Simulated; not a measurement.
# I6PdRb2, a composed functional: a self-consistent calculation at fixed positions

Program: an electronic-structure code (development build), plane waves with its own PAW datasets. The cell is strained, with displaced atoms. It was generated, and needn't be a real material.

## Input

Lengths are in Å, energies in eV and positions fractional. Keys for the starting density, mixing and convergence are left out.

```yaml
crystal:
  lattice:
    - [-0.012888, 5.571231, 5.563948]
    - [5.648756, -0.042082, 5.593142]
    - [5.661876, 5.613546, -0.055202]
  atoms:
    - { symbol: I, position: [0.753068, 0.2311, 0.25132] }
    - { symbol: I, position: [0.222502, 0.76216, 0.237235] }
    - { symbol: I, position: [0.242517, 0.771416, 0.751741] }
    - { symbol: I, position: [0.772864, 0.232559, 0.755946] }
    - { symbol: I, position: [0.257017, 0.222518, 0.767133] }
    - { symbol: I, position: [0.765543, 0.743292, 0.251695] }
    - { symbol: Pd, position: [0.999755, 0.988251, 0.004816] }
    - { symbol: Rb, position: [0.267141, 0.257559, 0.246186] }
    - { symbol: Rb, position: [0.748467, 0.754694, 0.764543] }
kpoints:
  mp_grid: { grid: [2, 2, 2], shift: [0, 0, 0] }
magnetization:
  spin_polarized: false
scf:
  occupations: { method: fermi_dirac }
hamiltonian:
  pseudopotentials: { kind: paw }
  xc:
    exchange: pbe
    correlation: pbe
    exx: { coeff: 0.419, omega: 0.16 }
total_charge: 1
basis:
  ecutwfc: 420
```

## Result

The hybrid ran on the mesh above. Its free energy and density were then corrected to a 3×3×3 mesh, by adding the change that a PBE run showed between the two meshes.

- Free energy: -58656.0634 eV per cell, -6517.3404 eV per atom (its zero depends on the PAW datasets)
- Valence electrons: 137
- k-points at the start of the run: 8
- Spin: not polarised

Electrons near each atom are the smooth valence density's integral over a sphere (radii in Å: I 1.40, Pd 1.40, Rb 1.40). The spheres may overlap, only waves up to 11 Å⁻¹ are summed, and the values aren't ionic charges.

| Atom | Electrons |
|---|---|
| I 1 | 15.01 |
| I 2 | 15.04 |
| I 3 | 15.02 |
| I 4 | 15.03 |
| I 5 | 15.00 |
| I 6 | 15.01 |
| Pd 7 | 17.27 |
| Rb 8 | 7.43 |
| Rb 9 | 7.43 |

Long-wave Fourier components of the smooth valence density, as its integral over the cell times exp(-iG·r), in electrons:

| h k l | d, Å | Re | Im |
|---|---|---|---|
| 0 0 1 | 6.540 | 20.3 | -0.56 |
| 0 1 0 | 6.520 | 24.6 | 1.38 |
| 1 0 0 | 6.474 | 21.8 | 0.12 |
| 1 1 1 | 6.455 | 24.1 | 0.86 |
| 0 1 1 | 5.662 | 30.7 | 4.66 |
| 1 0 1 | 5.613 | 30.9 | -3.92 |
| 1 1 0 | 5.606 | 30.4 | 2.40 |
| 0 1 -1 | 3.997 | 0.42 | -2.54 |
| 1 0 -1 | 3.993 | -0.19 | -0.19 |
| 1 -1 0 | 3.986 | 0.55 | -5.95 |
| 1 1 2 | 3.986 | 0.26 | -5.00 |
| 1 2 1 | 3.974 | 0.45 | -0.24 |
| 2 1 1 | 3.937 | 0.83 | -0.26 |
| 0 1 2 | 3.417 | 10.1 | 0.41 |

This state isn't known to be the ground state.
